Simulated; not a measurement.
# CaO6Si2Sn, B3LYP5: a self-consistent calculation at fixed positions

Program: an electronic-structure code (development build), plane waves with its own PAW datasets. The cell is a known structure type with other elements put in, at an estimated volume. It was generated, and needn't be a real material.

## Input

Lengths are in Å, energies in eV and positions fractional. Keys for the starting density, mixing and convergence are left out.

```yaml
crystal:
  lattice:
    - [2.594331, 4.493512, 0.0]
    - [-2.594331, 4.493512, 0.0]
    - [-2.594331, 1.497834, 5.869489]
  atoms:
    - { symbol: Ca, position: [0.0, 0.0, 0.0] }
    - { symbol: O, position: [0.46, 0.213, 0.738] }
    - { symbol: O, position: [0.327, 0.722, 0.738] }
    - { symbol: O, position: [0.951, 0.589, 0.738] }
    - { symbol: O, position: [0.54, 0.787, 0.262] }
    - { symbol: O, position: [0.673, 0.278, 0.262] }
    - { symbol: O, position: [0.049, 0.411, 0.262] }
    - { symbol: Si, position: [0.262, 0.476, 0.786] }
    - { symbol: Si, position: [0.738, 0.524, 0.214] }
    - { symbol: Sn, position: [0.5, 0.0, 0.5] }
kpoints:
  mp_grid: { grid: [3, 3, 2], shift: [0, 0, 0] }
magnetization:
  spin_polarized: false
scf:
  occupations: { method: fermi_dirac, width: 0.0121 }
hamiltonian:
  pseudopotentials: { kind: paw }
  xc: b3lyp5
basis:
  ecutwfc: 420
```

## Result

The hybrid ran on the mesh above. Its free energy and density were then corrected to a 4×5×3 mesh, by adding the change that a BLYP run showed between the two meshes.

- Free energy: -12541.1034 eV per cell, -1254.1103 eV per atom (its zero depends on the PAW datasets)
- Valence electrons: 68
- k-points at the start of the run: 10
- Spin: not polarised

Electrons near each atom are the smooth valence density's integral over a sphere (radii in Å: Ca 1.40, O 0.95, Si 1.40, Sn 1.40). The spheres may overlap, only waves up to 11 Å⁻¹ are summed, and the values aren't ionic charges.

| Atom | Electrons |
|---|---|
| Ca 1 | 8.21 |
| O 2 | 6.05 |
| O 3 | 6.05 |
| O 4 | 6.05 |
| O 5 | 6.05 |
| O 6 | 6.05 |
| O 7 | 6.05 |
| Si 8 | 9.99 |
| Si 9 | 9.99 |
| Sn 10 | 12.32 |

Long-wave Fourier components of the smooth valence density, as its integral over the cell times exp(-iG·r), in electrons:

| h k l | d, Å | Re | Im |
|---|---|---|---|
| 0 0 1 | 5.870 | -5.07 | 0.00 |
| 0 1 1 | 4.354 | -8.81 | 0.00 |
| 1 0 0 | 4.354 | -8.81 | 0.00 |
| 1 1 0 | 4.354 | -8.81 | 0.00 |
| 0 1 0 | 4.002 | 4.82 | 0.00 |
| 1 0 -1 | 4.002 | 4.82 | 0.00 |
| 1 1 1 | 4.002 | 4.81 | 0.00 |
| 0 1 2 | 3.145 | 24.6 | 0.00 |
| 1 0 1 | 3.145 | 24.6 | 0.00 |
| 1 1 -1 | 3.145 | 24.6 | 0.00 |
| 0 0 2 | 2.935 | -15.5 | 0.00 |
| 0 1 -1 | 2.772 | 2.33 | 0.00 |
| 1 0 -2 | 2.772 | 2.33 | 0.00 |
| 1 1 2 | 2.772 | 2.33 | 0.00 |

This state isn't known to be the ground state.
